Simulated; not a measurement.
# Rh3Tm, r2SCAN: a self-consistent calculation at fixed positions

Program: an electronic-structure code (development build), plane waves with its own PAW datasets. The cell is a known structure type with other elements put in, at an estimated volume. It was generated, and needn't be a real material.

## Input

Lengths are in Å, energies in eV and positions fractional. Keys for the starting density, mixing and convergence are left out.

```yaml
crystal:
  lattice:
    - [3.954137, 0.0, 0.0]
    - [0.0, 3.954137, 0.0]
    - [0.0, 0.0, 3.954137]
  atoms:
    - { symbol: Rh, position: [0.0, 0.5, 0.5] }
    - { symbol: Rh, position: [0.5, 0.0, 0.5] }
    - { symbol: Rh, position: [0.5, 0.5, 0.0] }
    - { symbol: Tm, position: [0.0, 0.0, 0.0] }
kpoints:
  mp_grid: { grid: [5, 5, 5], shift: [0.0, 0.0, 0.0] }
magnetization:
  spin_polarized: false
scf:
  occupations: { method: tetrahedron }
  lower_state_search: standard
hamiltonian:
  pseudopotentials: { kind: paw }
  xc: r2scan
basis:
  ecutwfc: 500
```

## Result

- Free energy: -32169.0889 eV per cell, -8042.2722 eV per atom (its zero depends on the PAW datasets)
- Valence electrons: 74
- k-points at the start of the run: 10
- Spin: not polarised

Electrons near each atom are the smooth valence density's integral over a sphere (radii in Å: Rh 1.40, Tm 1.40). The spheres may overlap, only waves up to 11 Å⁻¹ are summed, and the values aren't ionic charges.

| Atom | Electrons |
|---|---|
| Rh 1 | 16.36 |
| Rh 2 | 16.36 |
| Rh 3 | 16.36 |
| Tm 4 | 21.22 |

Long-wave Fourier components of the smooth valence density, as its integral over the cell times exp(-iG·r), in electrons:

| h k l | d, Å | Re | Im |
|---|---|---|---|
| 0 0 1 | 3.954 | 5.18 | 0.00 |
| 0 1 0 | 3.954 | 5.18 | 0.00 |
| 1 0 0 | 3.954 | 5.18 | 0.00 |
| 0 1 1 | 2.796 | 4.99 | 0.00 |
| 0 1 -1 | 2.796 | 4.99 | 0.00 |
| 1 0 1 | 2.796 | 4.99 | 0.00 |
| 1 0 -1 | 2.796 | 4.99 | 0.00 |
| 1 1 0 | 2.796 | 4.99 | 0.00 |
| 1 -1 0 | 2.796 | 4.99 | 0.00 |
| 1 1 1 | 2.283 | 37.1 | 0.00 |
| 1 1 -1 | 2.283 | 37.1 | 0.00 |
| 1 -1 1 | 2.283 | 37.1 | 0.00 |
| 1 -1 -1 | 2.283 | 37.1 | 0.00 |
| 0 0 2 | 1.977 | 31.0 | 0.00 |

This state isn't known to be the ground state.
